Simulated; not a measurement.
# Rh6O8, r2SCAN: a self-consistent calculation at fixed positions

Program: an electronic-structure code (development build), plane waves with its own PAW datasets. The cell is a known structure type with other elements put in, at an estimated volume. It was generated, and needn't be a real material.

## Input

Lengths are in Å, energies in eV and positions fractional. Keys for the starting density, mixing and convergence are left out.

```yaml
crystal:
  lattice:
    - [0.0, 4.21816869, 4.21816869]
    - [4.21816869, 0.0, 4.21816869]
    - [4.21816869, 4.21816869, 0.0]
  atoms:
    - { symbol: Rh, position: [0.125, 0.125, 0.125] }
    - { symbol: Rh, position: [0.875, 0.875, 0.875] }
    - { symbol: Rh, position: [0.5, 0.5, 0.5] }
    - { symbol: Rh, position: [0.0, 0.5, 0.5] }
    - { symbol: Rh, position: [0.5, 0.5, 0.0] }
    - { symbol: Rh, position: [0.5, 0.0, 0.5] }
    - { symbol: O, position: [0.261, 0.261, 0.261] }
    - { symbol: O, position: [0.283, 0.739, 0.739] }
    - { symbol: O, position: [0.261, 0.261, 0.717] }
    - { symbol: O, position: [0.739, 0.283, 0.739] }
    - { symbol: O, position: [0.717, 0.261, 0.261] }
    - { symbol: O, position: [0.739, 0.739, 0.739] }
    - { symbol: O, position: [0.261, 0.717, 0.261] }
    - { symbol: O, position: [0.739, 0.739, 0.283] }
kpoints:
  mp_grid: { grid: [4, 4, 4], shift: [0.0, 0.0, 0.0] }
magnetization:
  spin_polarized: false
scf:
  occupations: { method: fermi_dirac, width: 0.0597 }
  lower_state_search: "off"
hamiltonian:
  pseudopotentials: { kind: paw }
  xc: r2scan
basis:
  ecutwfc: 500
```

## Result

- Free energy: -43027.2278 eV per cell, -3073.3734 eV per atom (its zero depends on the PAW datasets)
- Energy extrapolated to zero smearing: -43027.1718 eV per cell
- Valence electrons: 150
- k-points at the start of the run: 8
- Spin: not polarised

Electrons near each atom are the smooth valence density's integral over a sphere (radii in Å: Rh 1.40, O 0.95). The spheres may overlap, only waves up to 11 Å⁻¹ are summed, and the values aren't ionic charges.

| Atom | Electrons |
|---|---|
| Rh 1 | 16.50 |
| Rh 2 | 16.50 |
| Rh 3 | 16.86 |
| Rh 4 | 16.86 |
| Rh 5 | 16.86 |
| Rh 6 | 16.86 |
| O 7 | 5.77 |
| O 8 | 5.77 |
| O 9 | 5.77 |
| O 10 | 5.77 |
| O 11 | 5.77 |
| O 12 | 5.77 |
| O 13 | 5.77 |
| O 14 | 5.77 |

Long-wave Fourier components of the smooth valence density, as its integral over the cell times exp(-iG·r), in electrons:

| h k l | d, Å | Re | Im |
|---|---|---|---|
| 0 0 1 | 4.871 | -12.5 | 0.00 |
| 0 1 0 | 4.871 | -12.5 | 0.00 |
| 1 0 0 | 4.871 | -12.5 | 0.00 |
| 1 1 1 | 4.871 | 12.5 | 0.00 |
| 0 1 -1 | 2.983 | 21.8 | 0.00 |
| 1 0 -1 | 2.983 | 21.8 | 0.00 |
| 1 1 2 | 2.983 | -21.8 | 0.00 |
| 1 2 1 | 2.983 | -21.8 | 0.00 |
| 1 -1 0 | 2.983 | 21.8 | 0.00 |
| 2 1 1 | 2.983 | -21.8 | 0.00 |
| 0 1 2 | 2.544 | -30.1 | 0.00 |
| 0 2 1 | 2.544 | -30.1 | 0.00 |
| 1 0 2 | 2.544 | -30.1 | 0.00 |
| 1 1 -1 | 2.544 | 30.1 | 0.00 |

This state isn't known to be the ground state.
